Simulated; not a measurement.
# K2Au8Ga4, PBEsol: a self-consistent calculation at fixed positions

Program: an electronic-structure code (development build), plane waves with its own PAW datasets. The cell is a crystal's, with a point defect. It was generated, and needn't be a real material.

## Input

Lengths are in Å, energies in eV and positions fractional. Keys for the starting density, mixing and convergence are left out.

```yaml
crystal:
  lattice:
    - [-4.248491, 4.168206, 4.073974]
    - [4.155018, -4.119838, 3.92053]
    - [4.24271, 4.114057, -4.02165]
  atoms:
    - { symbol: K, position: [0.561381, 0.082595, 0.565407] }
    - { symbol: K, position: [0.935016, 0.45395, 0.505668] }
    - { symbol: Au, position: [0.261829, 0.186518, 0.300695] }
    - { symbol: Au, position: [0.757751, 0.10753, 0.048092] }
    - { symbol: Au, position: [0.89883, 0.956871, 0.725498] }
    - { symbol: Au, position: [0.095976, 0.740849, 0.988158] }
    - { symbol: Au, position: [0.737253, 0.452209, 0.001547] }
    - { symbol: Au, position: [0.279441, 0.275266, 0.655364] }
    - { symbol: Ga, position: [0.439218, 0.775065, 0.044028] }
    - { symbol: Au, position: [0.555861, 0.531061, 0.263197] }
    - { symbol: Au, position: [0.618975, 0.63624, 0.758584] }
    - { symbol: Ga, position: [0.43893, 0.105195, 0.998857] }
    - { symbol: Ga, position: [0.847927, 0.863243, 0.256302] }
    - { symbol: Ga, position: [0.092814, 0.410967, 0.915804] }
kpoints:
  mp_grid: { grid: [3, 3, 3], shift: [0.5, 0.0, 0.0] }
magnetization:
  spin_polarized: false
scf:
  occupations: { method: fermi_dirac, width: 0.0359 }
  lower_state_search: "off"
hamiltonian:
  pseudopotentials: { kind: paw }
  xc: pbesol
basis:
  ecutwfc: 420
```

## Result

- Free energy: -122058.8449 eV per cell, -8718.4889 eV per atom (its zero depends on the PAW datasets)
- Energy extrapolated to zero smearing: -122058.8312 eV per cell
- Valence electrons: 222
- k-points at the start of the run: 14
- Spin: not polarised

Electrons near each atom are the smooth valence density's integral over a sphere (radii in Å: K 1.40, Au 1.40, Ga 1.40). The spheres may overlap, only waves up to 11 Å⁻¹ are summed, and the values aren't ionic charges.

| Atom | Electrons |
|---|---|
| K 1 | 8.03 |
| K 2 | 7.96 |
| Au 3 | 18.03 |
| Au 4 | 18.17 |
| Au 5 | 17.89 |
| Au 6 | 18.23 |
| Au 7 | 18.19 |
| Au 8 | 18.12 |
| Ga 9 | 12.52 |
| Au 10 | 17.95 |
| Au 11 | 18.09 |
| Ga 12 | 12.49 |
| Ga 13 | 12.12 |
| Ga 14 | 12.40 |

Long-wave Fourier components of the smooth valence density, as its integral over the cell times exp(-iG·r), in electrons:

| h k l | d, Å | Re | Im |
|---|---|---|---|
| 1 -1 0 | 5.899 | 36.5 | -9.00 |
| 0 0 1 | 5.893 | 49.5 | 5.00 |
| 1 0 -1 | 5.859 | 1.73 | 1.47 |
| 1 0 0 | 5.787 | -10.7 | 17.8 |
| 0 1 0 | 5.721 | -3.15 | -8.99 |
| 0 1 -1 | 5.716 | -0.93 | 20.5 |
| 1 -1 -1 | 4.198 | -26.1 | -4.71 |
| 1 -1 1 | 4.141 | -49.3 | -2.01 |
| 1 1 -1 | 3.996 | 28.1 | 8.07 |
| 2 -1 -1 | 3.428 | 14.4 | 2.19 |
| 1 0 -2 | 3.410 | -2.64 | -14.9 |
| 2 -1 0 | 3.397 | -18.5 | 5.84 |
| 0 1 1 | 3.369 | -3.62 | 12.6 |
| 1 0 1 | 3.367 | -0.99 | 23.2 |

This state isn't known to be the ground state.
